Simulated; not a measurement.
# BeSe, a composed functional: a self-consistent calculation at fixed positions

Program: an electronic-structure code (development build), plane waves with its own PAW datasets. The cell is a known structure type with other elements put in, then strained and with its atoms displaced. It was generated, and needn't be a real material.

## Input

Lengths are in Å, energies in eV and positions fractional. Keys for the starting density, mixing and convergence are left out.

```yaml
crystal:
  lattice:
    - [0.078221, 2.44502, 2.466123]
    - [2.734047, 0.054012, 2.490332]
    - [2.771125, 2.506307, 0.016934]
  atoms:
    - { symbol: Be, position: [0.011137, 0.043541, 0.931466] }
    - { symbol: Se, position: [0.233216, 0.2992, 0.248447] }
kpoints:
  mp_grid: { grid: [6, 6, 6], shift: [0.0, 0.5, 0.0] }
magnetization:
  spin_polarized: false
scf:
  occupations: { method: gaussian, width: 0.0512 }
  lower_state_search: "off"
hamiltonian:
  pseudopotentials: { kind: paw }
  xc:
    exchange: { pbe: { weight: 1.0, kappa: 0.692, mu: 0.1794 } }
    correlation: pbesol
basis:
  ecutwfc: 420
```

## Result

- Free energy: -5546.5103 eV per cell, -2773.2551 eV per atom (its zero depends on the PAW datasets)
- Energy extrapolated to zero smearing: -5546.5103 eV per cell
- Valence electrons: 18
- k-points at the start of the run: 108
- Spin: not polarised

Electrons near each atom are the smooth valence density's integral over a sphere (radii in Å: Be 1.31, Se 1.40). The spheres may overlap, only waves up to 11 Å⁻¹ are summed, and the values aren't ionic charges.

| Atom | Electrons |
|---|---|
| Be 1 | 2.31 |
| Se 2 | 15.34 |

Long-wave Fourier components of the smooth valence density, as its integral over the cell times exp(-iG·r), in electrons:

| h k l | d, Å | Re | Im |
|---|---|---|---|
| 1 1 1 | 2.982 | 2.66 | 10.7 |
| 0 0 1 | 2.958 | 0.59 | -10.6 |
| 0 1 0 | 2.903 | -2.77 | -10.3 |
| 1 0 0 | 2.867 | 1.62 | -10.6 |
| 0 1 1 | 2.711 | -9.36 | 3.10 |
| 1 1 0 | 2.470 | -8.99 | 1.83 |
| 1 0 1 | 2.447 | -9.07 | -0.96 |
| 1 1 2 | 1.858 | 7.06 | -1.28 |
| 1 2 1 | 1.840 | 6.28 | -3.42 |
| 1 0 -1 | 1.811 | 6.92 | 0.67 |
| 1 -1 0 | 1.777 | 6.27 | 2.75 |
| 0 1 -1 | 1.741 | 6.29 | -2.06 |
| 2 1 1 | 1.735 | 6.68 | -0.58 |
| 1 2 2 | 1.632 | -3.05 | -5.38 |

This state isn't known to be the ground state.
